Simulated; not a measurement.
# HfScTe2, a composed functional: a self-consistent calculation at fixed positions

Program: an electronic-structure code (development build), plane waves with its own PAW datasets. The cell is a known structure type with other elements put in, at an estimated volume. It was generated, and needn't be a real material.

## Input

Lengths are in Å, energies in eV and positions fractional. Keys for the starting density, mixing and convergence are left out.

```yaml
crystal:
  lattice:
    - [4.239561, 0.0, 0.0]
    - [-2.11978, 3.671568, 0.0]
    - [-2.11978, 1.223856, 7.543249]
  atoms:
    - { symbol: Hf, position: [0.0, 0.0, 0.0] }
    - { symbol: Sc, position: [0.5, 0.5, 0.5] }
    - { symbol: Te, position: [0.2401, 0.7599, 0.7203] }
    - { symbol: Te, position: [0.7599, 0.2401, 0.2797] }
kpoints:
  mp_grid: { grid: [5, 5, 3], shift: [0.5, 0.5, 0.5] }
magnetization:
  spin_polarized: false
scf:
  occupations: { method: fermi_dirac }
  lower_state_search: "off"
hamiltonian:
  pseudopotentials: { kind: paw }
  xc: { exchange: r2scan, correlation: pbe }
basis:
  ecutwfc: 500
```

## Result

- Free energy: -31862.3092 eV per cell, -7965.5773 eV per atom (its zero depends on the PAW datasets)
- Energy extrapolated to zero smearing: -31862.2385 eV per cell
- Valence electrons: 69
- k-points at the start of the run: 24
- Spin: not polarised

Electrons near each atom are the smooth valence density's integral over a sphere (radii in Å: Hf 1.40, Sc 1.40, Te 1.40). The spheres may overlap, only waves up to 11 Å⁻¹ are summed, and the values aren't ionic charges.

| Atom | Electrons |
|---|---|
| Hf 1 | 23.58 |
| Sc 2 | 9.41 |
| Te 3 | 14.20 |
| Te 4 | 14.20 |

Long-wave Fourier components of the smooth valence density, as its integral over the cell times exp(-iG·r), in electrons:

| h k l | d, Å | Re | Im |
|---|---|---|---|
| 0 0 1 | 7.543 | 8.83 | 0.00 |
| 0 0 2 | 3.772 | 6.26 | 0.00 |
| 1 0 0 | 3.624 | 13.4 | 0.00 |
| 1 -1 -1 | 3.624 | 13.4 | 0.00 |
| 0 1 0 | 3.624 | 13.4 | 0.00 |
| 1 0 -1 | 3.492 | 4.80 | 0.00 |
| 1 -1 0 | 3.492 | 4.80 | 0.00 |
| 0 1 1 | 3.492 | 4.80 | 0.00 |
| 1 0 1 | 3.080 | 42.5 | 0.00 |
| 1 -1 -2 | 3.080 | 42.5 | 0.00 |
| 0 1 -1 | 3.080 | 42.5 | 0.00 |
| 0 1 2 | 2.851 | 16.2 | 0.00 |
| 1 0 -2 | 2.851 | 16.2 | 0.00 |
| 1 -1 1 | 2.851 | 16.2 | 0.00 |

This state isn't known to be the ground state.
